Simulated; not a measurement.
# BaGaAg2Se4, r2SCAN: a self-consistent calculation at fixed positions

Program: an electronic-structure code (development build), plane waves with its own PAW datasets. The cell is a known structure type with other elements put in, then strained and with its atoms displaced. It was generated, and needn't be a real material.

## Input

Lengths are in Å, energies in eV and positions fractional. Keys for the starting density, mixing and convergence are left out.

```yaml
crystal:
  lattice:
    - [-3.257039, 3.467115, 3.927682]
    - [3.361067, -3.415218, 3.969782]
    - [3.453888, 3.601987, -3.881002]
  atoms:
    - { symbol: Ba, position: [0.022706, 0.003872, 0.001518] }
    - { symbol: Ga, position: [0.475073, 0.499762, 0.982552] }
    - { symbol: Ag, position: [0.69303, 0.202821, 0.520297] }
    - { symbol: Ag, position: [0.318385, 0.786882, 0.505919] }
    - { symbol: Se, position: [0.549213, 0.565169, 0.408255] }
    - { symbol: Se, position: [0.114726, 0.116049, 0.591679] }
    - { symbol: Se, position: [0.472919, 0.86825, 0.999093] }
    - { symbol: Se, position: [0.869196, 0.484774, 0.008859] }
kpoints:
  mp_grid: { grid: [4, 4, 4], shift: [0.5, 0.5, 0.5] }
magnetization:
  spin_polarized: false
scf:
  occupations: { method: fermi_dirac, width: 0.0528 }
  lower_state_search: "off"
hamiltonian:
  pseudopotentials: { kind: paw }
  xc: r2scan
basis:
  ecutwfc: 500
```

## Result

- Free energy: -46881.4439 eV per cell, -5860.1805 eV per atom (its zero depends on the PAW datasets)
- Energy extrapolated to zero smearing: -46881.4311 eV per cell
- Valence electrons: 125
- k-points at the start of the run: 32
- Spin: not polarised

Electrons near each atom are the smooth valence density's integral over a sphere (radii in Å: Ba 1.40, Ga 1.40, Ag 1.40, Se 1.40). The spheres may overlap, only waves up to 11 Å⁻¹ are summed, and the values aren't ionic charges.

| Atom | Electrons |
|---|---|
| Ba 1 | 7.40 |
| Ga 2 | 12.31 |
| Ag 3 | 18.05 |
| Ag 4 | 18.25 |
| Se 5 | 15.33 |
| Se 6 | 15.15 |
| Se 7 | 15.22 |
| Se 8 | 15.18 |

Long-wave Fourier components of the smooth valence density, as its integral over the cell times exp(-iG·r), in electrons:

| h k l | d, Å | Re | Im |
|---|---|---|---|
| 1 0 0 | 5.295 | -24.1 | 0.68 |
| 0 1 -1 | 5.232 | -24.8 | -1.41 |
| 0 1 0 | 5.221 | -2.85 | 5.28 |
| 1 0 -1 | 5.090 | -0.58 | -1.08 |
| 0 0 1 | 5.040 | -10.3 | 3.13 |
| 1 -1 0 | 4.771 | -8.37 | 3.86 |
| 1 1 -1 | 3.947 | -32.8 | -1.30 |
| 1 -1 1 | 3.530 | 2.88 | -3.47 |
| 1 -1 -1 | 3.403 | 2.74 | -1.80 |
| 1 1 0 | 3.150 | 30.3 | -36.3 |
| 1 1 -2 | 3.067 | 26.6 | -30.6 |
| 0 2 -1 | 3.056 | 34.7 | 35.2 |
| 2 0 -1 | 3.027 | 27.1 | 34.1 |
| 1 0 1 | 2.995 | 7.93 | 15.2 |

This state isn't known to be the ground state.
